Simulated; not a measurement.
# NS2Cl6Sb, PBE: a self-consistent calculation at fixed positions

Program: an electronic-structure code (development build), plane waves with its own PAW datasets. The cell is strained, with displaced atoms. It was generated, and needn't be a real material.

## Input

Lengths are in Å, energies in eV and positions fractional. Keys for the starting density, mixing and convergence are left out.

```yaml
crystal:
  lattice:
    - [-0.011745, -0.155031, 6.982721]
    - [4.846913, -4.190165, 3.571085]
    - [4.837151, 4.16509, -3.586534]
  atoms:
    - { symbol: "N", position: [0.028097, 0.47231, 0.526063] }
    - { symbol: S, position: [0.192784, 0.306666, 0.686705] }
    - { symbol: S, position: [0.79143, 0.686462, 0.306102] }
    - { symbol: Cl, position: [0.286666, 0.687516, 0.287189] }
    - { symbol: Cl, position: [0.673423, 0.356353, 0.695634] }
    - { symbol: Sb, position: [0.991664, 0.002629, 0.009493] }
    - { symbol: Cl, position: [0.258139, 0.180318, 0.186962] }
    - { symbol: Cl, position: [0.278119, 0.78602, 0.848481] }
    - { symbol: Cl, position: [0.788766, 0.149319, 0.196289] }
    - { symbol: Cl, position: [0.753109, 0.840395, 0.839948] }
kpoints:
  mp_grid: { grid: [4, 3, 3], shift: [0.5, 0.5, 0.0] }
magnetization:
  spin_polarized: false
scf:
  occupations: { method: methfessel_paxton, width: 0.1266 }
  lower_state_search: "off"
hamiltonian:
  pseudopotentials: { kind: paw }
  xc: pbe
total_charge: -2
basis:
  ecutwfc: 420
```

## Result

- Free energy: -15144.1552 eV per cell, -1514.4155 eV per atom (its zero depends on the PAW datasets)
- Energy extrapolated to zero smearing: -15144.1538 eV per cell
- Valence electrons: 76
- k-points at the start of the run: 18
- Spin: not polarised

Electrons near each atom are the smooth valence density's integral over a sphere (radii in Å: N 1.02, S 1.32, Cl 1.28, Sb 1.40). The spheres may overlap, only waves up to 11 Å⁻¹ are summed, and the values aren't ionic charges.

| Atom | Electrons |
|---|---|
| N 1 | 5.44 |
| S 2 | 6.53 |
| S 3 | 5.25 |
| Cl 4 | 6.27 |
| Cl 5 | 6.20 |
| Sb 6 | 13.33 |
| Cl 7 | 6.25 |
| Cl 8 | 6.24 |
| Cl 9 | 6.36 |
| Cl 10 | 6.34 |

Long-wave Fourier components of the smooth valence density, as its integral over the cell times exp(-iG·r), in electrons:

| h k l | d, Å | Re | Im |
|---|---|---|---|
| 0 1 0 | 6.272 | 9.38 | 0.53 |
| 0 0 1 | 6.239 | 12.4 | -1.62 |
| 1 0 -1 | 5.670 | 10.5 | 3.17 |
| 1 1 0 | 5.652 | 10.9 | 0.55 |
| 1 1 -1 | 5.431 | 16.2 | 2.20 |
| 1 0 0 | 5.202 | 15.2 | -0.53 |
| 0 1 1 | 4.842 | 22.1 | -0.88 |
| 0 1 -1 | 4.097 | 21.3 | 6.37 |
| 1 2 0 | 3.615 | 9.88 | 4.44 |
| 1 0 -2 | 3.612 | 14.3 | 2.69 |
| 1 -1 -1 | 3.555 | 11.2 | 2.40 |
| 1 1 1 | 3.534 | 14.0 | -0.26 |
| 2 1 -1 | 3.489 | 10.8 | 3.55 |
| 1 2 -1 | 3.379 | 5.86 | 3.95 |

This state isn't known to be the ground state.
